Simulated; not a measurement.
# Si3PNb4Ir4, PBE: a self-consistent calculation at fixed positions

Program: an electronic-structure code (development build), plane waves with its own PAW datasets. The cell is a crystal's, with a point defect. It was generated, and needn't be a real material.

## Input

Lengths are in Å, energies in eV and positions fractional. Keys for the starting density, mixing and convergence are left out.

```yaml
crystal:
  lattice:
    - [6.329659, 0.006286, -0.071392]
    - [0.00372, 3.731022, 0.109258]
    - [-0.081014, 0.209515, 7.174061]
  atoms:
    - { symbol: Si, position: [0.719574, 0.243421, 0.361734] }
    - { symbol: Si, position: [0.765509, 0.728593, 0.869653] }
    - { symbol: P, position: [0.227361, 0.253136, 0.125537] }
    - { symbol: Si, position: [0.267683, 0.750467, 0.633655] }
    - { symbol: Nb, position: [0.980669, 0.227539, 0.683229] }
    - { symbol: Nb, position: [0.52991, 0.743039, 0.172358] }
    - { symbol: Nb, position: [0.471502, 0.243857, 0.826094] }
    - { symbol: Nb, position: [0.028254, 0.75002, 0.336422] }
    - { symbol: Ir, position: [0.348964, 0.278416, 0.434029] }
    - { symbol: Ir, position: [0.155073, 0.751165, 0.929764] }
    - { symbol: Ir, position: [0.843432, 0.233536, 0.063755] }
    - { symbol: Ir, position: [0.65356, 0.762726, 0.557478] }
kpoints:
  mp_grid: { grid: [3, 5, 3], shift: [0.0, 0.0, 0.0] }
magnetization:
  spin_polarized: false
scf:
  occupations: { method: fermi_dirac }
  lower_state_search: "off"
hamiltonian:
  pseudopotentials: { kind: paw }
  xc: pbe
basis:
  ecutwfc: 420
```

## Result

- Free energy: -68622.2297 eV per cell, -5718.5191 eV per atom (its zero depends on the PAW datasets)
- Energy extrapolated to zero smearing: -68622.1406 eV per cell
- Valence electrons: 137
- k-points at the start of the run: 23
- Spin: not polarised

Electrons near each atom are the smooth valence density's integral over a sphere (radii in Å: Si 1.40, P 1.39, Nb 1.40, Ir 1.40). The spheres may overlap, only waves up to 11 Å⁻¹ are summed, and the values aren't ionic charges.

| Atom | Electrons |
|---|---|
| Si 1 | 4.54 |
| Si 2 | 4.43 |
| P 3 | 5.46 |
| Si 4 | 4.50 |
| Nb 5 | 11.52 |
| Nb 6 | 11.55 |
| Nb 7 | 11.52 |
| Nb 8 | 11.46 |
| Ir 9 | 16.49 |
| Ir 10 | 16.57 |
| Ir 11 | 16.52 |
| Ir 12 | 16.48 |

Long-wave Fourier components of the smooth valence density, as its integral over the cell times exp(-iG·r), in electrons:

| h k l | d, Å | Re | Im |
|---|---|---|---|
| 0 0 1 | 7.163 | 0.51 | -0.11 |
| 1 0 0 | 6.328 | -0.50 | -1.19 |
| 1 0 -1 | 4.797 | 10.3 | -1.53 |
| 1 0 1 | 4.690 | 12.2 | 1.18 |
| 0 1 0 | 3.726 | 1.08 | -0.46 |
| 0 0 2 | 3.582 | 13.0 | 1.82 |
| 0 1 1 | 3.388 | 6.25 | 0.23 |
| 0 1 -1 | 3.229 | -3.34 | -3.83 |
| 1 1 0 | 3.215 | 1.52 | 3.19 |
| 1 -1 0 | 3.207 | 3.09 | 2.88 |
| 2 0 0 | 3.164 | 6.46 | -1.39 |
| 1 0 -2 | 3.148 | -23.9 | 0.56 |
| 1 0 2 | 3.087 | 22.1 | 1.68 |
| 1 -1 -1 | 2.997 | -25.9 | 0.71 |

This state isn't known to be the ground state.
